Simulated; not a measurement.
# PBr3, PBE: a self-consistent calculation at fixed positions

Program: an electronic-structure code (development build), plane waves with its own PAW datasets. The system is an isolated atom, molecule or cluster in a periodic box.

## Input

Lengths are in Å, energies in eV and positions fractional. Keys for the starting density, mixing and convergence are left out.

```yaml
crystal:
  lattice:
    - [9.78028, 0.0, 0.0]
    - [0.0, 11.124488, 0.0]
    - [0.0, 0.0, 10.549292]
  atoms:
    - { symbol: P, position: [0.60086781, 0.470719648, 0.479345424] }
    - { symbol: Br, position: [0.519912388, 0.350903751, 0.629963386] }
    - { symbol: Br, position: [0.585423228, 0.649096249, 0.586255694] }
    - { symbol: Br, position: [0.39913219, 0.491355022, 0.370036614] }
kpoints:
  mp_grid: { grid: [1, 1, 1], shift: [0.0, 0.0, 0.0] }
magnetization:
  spin_polarized: true
scf:
  occupations: { method: gaussian, width: 0.0202 }
hamiltonian:
  pseudopotentials: { kind: paw }
  xc: pbe
total_charge: -1
basis:
  ecutwfc: 420
```

## Result

- Free energy: -9108.0951 eV per cell, -2277.0238 eV per atom (its zero depends on the PAW datasets)
- Energy extrapolated to zero smearing: -9108.0951 eV per cell
- Valence electrons: 27
- k-points at the start of the run: 1
- Spin: collinear
- Total spin moment of the cell: about -1.0 μB

Electrons near each atom are the smooth valence density's integral over a sphere (radii in Å: P 1.39, Br 1.40). The spheres may overlap, only waves up to 11 Å⁻¹ are summed, and the values aren't ionic charges. The spin moments are the program's own, from other spheres that don't overlap.

| Atom | Electrons | Spin moment, μB |
|---|---|---|
| P 1 | 4.58 | -0.24 |
| Br 2 | 6.16 | -0.02 |
| Br 3 | 6.13 | -0.08 |
| Br 4 | 6.13 | -0.06 |

Long-wave Fourier components of the smooth valence density, as its integral over the cell times exp(-iG·r), in electrons:

| h k l | d, Å | Re | Im |
|---|---|---|---|
| 0 1 0 | 11.124 | -19.3 | -1.17 |
| 0 0 1 | 10.549 | -19.5 | 2.85 |
| 1 0 0 | 9.780 | -21.2 | 3.00 |
| 0 1 1 | 7.655 | 14.6 | 0.68 |
| 0 1 -1 | 7.655 | 13.4 | -0.46 |
| 1 1 0 | 7.345 | 13.3 | 0.44 |
| 1 -1 0 | 7.345 | 16.6 | -2.53 |
| 1 0 1 | 7.172 | 10.7 | -6.29 |
| 1 0 -1 | 7.172 | 19.8 | -0.06 |
| 1 1 1 | 6.028 | -7.08 | 0.62 |
| 1 1 -1 | 6.028 | -11.9 | 1.79 |
| 1 -1 1 | 6.028 | -7.76 | 2.97 |
| 1 -1 -1 | 6.028 | -16.5 | 1.14 |
| 0 2 0 | 5.562 | 5.42 | 1.91 |

This state isn't known to be the ground state.
